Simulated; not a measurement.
# MnSe, LDA with spin-orbit coupling: a self-consistent calculation at fixed positions

Program: an electronic-structure code (development build), plane waves with its own PAW datasets. The cell matches entry 1010117 of the Crystallography Open Database, at 1.042 times its volume per atom.

## Input

Lengths are in Å, energies in eV and positions fractional. Keys for the starting density, mixing and convergence are left out.

```yaml
crystal:
  lattice:
    - [0.0, 2.949876, 2.949876]
    - [2.949876, 0.0, 2.949876]
    - [2.949876, 2.949876, 0.0]
  atoms:
    - { symbol: Mn, position: [0.0, 0.0, 0.0] }
    - { symbol: Se, position: [0.25, 0.25, 0.25] }
kpoints:
  mp_grid: { grid: [5, 5, 5], shift: [0.0, 0.0, 0.0] }
magnetization:
  noncollinear: true
  spin_orbit: true
scf:
  occupations: { method: fermi_dirac }
hamiltonian:
  pseudopotentials: { kind: paw_fr }
  xc: lda
basis:
  ecutwfc: 420
```

## Result

- Free energy: -9223.1217 eV per cell, -4611.5609 eV per atom (its zero depends on the PAW datasets)
- Energy extrapolated to zero smearing: -9223.0280 eV per cell
- Valence electrons: 31
- k-points at the start of the run: 10
- Spin: spinor wavefunctions, with every site's spin moment under 0.01 μB

Electrons near each atom are the smooth valence density's integral over a sphere (radii in Å: Mn 1.40, Se 1.40). The spheres may overlap, only waves up to 11 Å⁻¹ are summed, and the values aren't ionic charges.

| Atom | Electrons |
|---|---|
| Mn 1 | 14.20 |
| Se 2 | 14.97 |

Long-wave Fourier components of the smooth valence density, as its integral over the cell times exp(-iG·r), in electrons:

| h k l | d, Å | Re | Im |
|---|---|---|---|
| 0 1 0 | 3.406 | 11.1 | -11.7 |
| 1 0 0 | 3.406 | 11.1 | -11.7 |
| 1 1 1 | 3.406 | 11.1 | 11.7 |
| 0 0 1 | 3.406 | 11.1 | -11.7 |
| 0 1 1 | 2.950 | -0.45 | 0.00 |
| 1 0 1 | 2.950 | -0.45 | 0.00 |
| 1 1 0 | 2.950 | -0.45 | 0.00 |
| 1 1 2 | 2.086 | 16.0 | 0.00 |
| 1 -1 0 | 2.086 | 16.0 | 0.00 |
| 0 1 -1 | 2.086 | 16.0 | 0.00 |
| 1 0 -1 | 2.086 | 16.0 | 0.00 |
| 1 2 1 | 2.086 | 16.0 | 0.00 |
| 2 1 1 | 2.086 | 16.0 | 0.00 |
| 0 2 1 | 1.779 | 6.61 | 6.82 |

A later search on this cell and these settings reached a lower state, so the state above isn't the ground state.
